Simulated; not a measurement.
# Cl4Se4Nb2, PBEsol: a self-consistent calculation at fixed positions

Program: an electronic-structure code (development build), plane waves with its own PAW datasets. The cell is strained, with displaced atoms. It was generated, and needn't be a real material.

## Input

Lengths are in Å, energies in eV and positions fractional. Keys for the starting density, mixing and convergence are left out.

```yaml
crystal:
  lattice:
    - [6.39804, 0.032173, -0.054734]
    - [-3.165698, 5.873697, 0.090091]
    - [-2.71063, 1.899538, 6.58445]
  atoms:
    - { symbol: Cl, position: [0.536826, 0.371385, 0.182996] }
    - { symbol: Cl, position: [0.401469, 0.636524, 0.763118] }
    - { symbol: Se, position: [0.910304, 0.137762, 0.654664] }
    - { symbol: Se, position: [0.124397, 0.911626, 0.290264] }
    - { symbol: Cl, position: [0.167613, 0.514622, 0.24515] }
    - { symbol: Cl, position: [0.825684, 0.493154, 0.775782] }
    - { symbol: Se, position: [0.322255, 0.070433, 0.873834] }
    - { symbol: Se, position: [0.760338, 0.95115, 0.157769] }
    - { symbol: Nb, position: [0.191691, 0.288525, 0.000318] }
    - { symbol: Nb, position: [0.8779, 0.756462, 0.002173] }
kpoints:
  mp_grid: { grid: [3, 3, 3], shift: [0.0, 0.0, 0.0] }
magnetization:
  spin_polarized: false
scf:
  occupations: { method: gaussian, width: 0.0455 }
  lower_state_search: "off"
hamiltonian:
  pseudopotentials: { kind: paw }
  xc: pbesol
basis:
  ecutwfc: 420
```

## Result

- Free energy: -34937.0839 eV per cell, -3493.7084 eV per atom (its zero depends on the PAW datasets)
- Energy extrapolated to zero smearing: -34937.0838 eV per cell
- Valence electrons: 118
- k-points at the start of the run: 14
- Spin: not polarised

Electrons near each atom are the smooth valence density's integral over a sphere (radii in Å: Cl 1.28, Se 1.40, Nb 1.40). The spheres may overlap, only waves up to 11 Å⁻¹ are summed, and the values aren't ionic charges.

| Atom | Electrons |
|---|---|
| Cl 1 | 6.53 |
| Cl 2 | 6.23 |
| Se 3 | 14.80 |
| Se 4 | 15.30 |
| Cl 5 | 6.16 |
| Cl 6 | 6.14 |
| Se 7 | 14.90 |
| Se 8 | 15.11 |
| Nb 9 | 11.72 |
| Nb 10 | 11.26 |

Long-wave Fourier components of the smooth valence density, as its integral over the cell times exp(-iG·r), in electrons:

| h k l | d, Å | Re | Im |
|---|---|---|---|
| 0 0 1 | 6.540 | 32.4 | -3.47 |
| 0 1 0 | 5.636 | 25.9 | -4.28 |
| 1 0 0 | 5.504 | 23.1 | -5.43 |
| 1 -1 -1 | 5.299 | 21.3 | -2.86 |
| 0 1 1 | 5.057 | 19.5 | -4.99 |
| 1 -1 0 | 4.975 | 22.7 | -1.37 |
| 1 0 -1 | 4.770 | -3.64 | 0.43 |
| 1 0 1 | 3.812 | -4.00 | -8.29 |
| 0 1 -1 | 3.764 | -11.9 | 6.56 |
| 1 -1 -2 | 3.591 | -26.4 | 5.56 |
| 1 1 0 | 3.360 | 2.19 | 3.97 |
| 1 -2 -1 | 3.329 | 6.28 | 0.70 |
| 1 -1 1 | 3.298 | 9.15 | -14.3 |
| 0 1 2 | 3.270 | -10.4 | -5.73 |

This state isn't known to be the ground state.
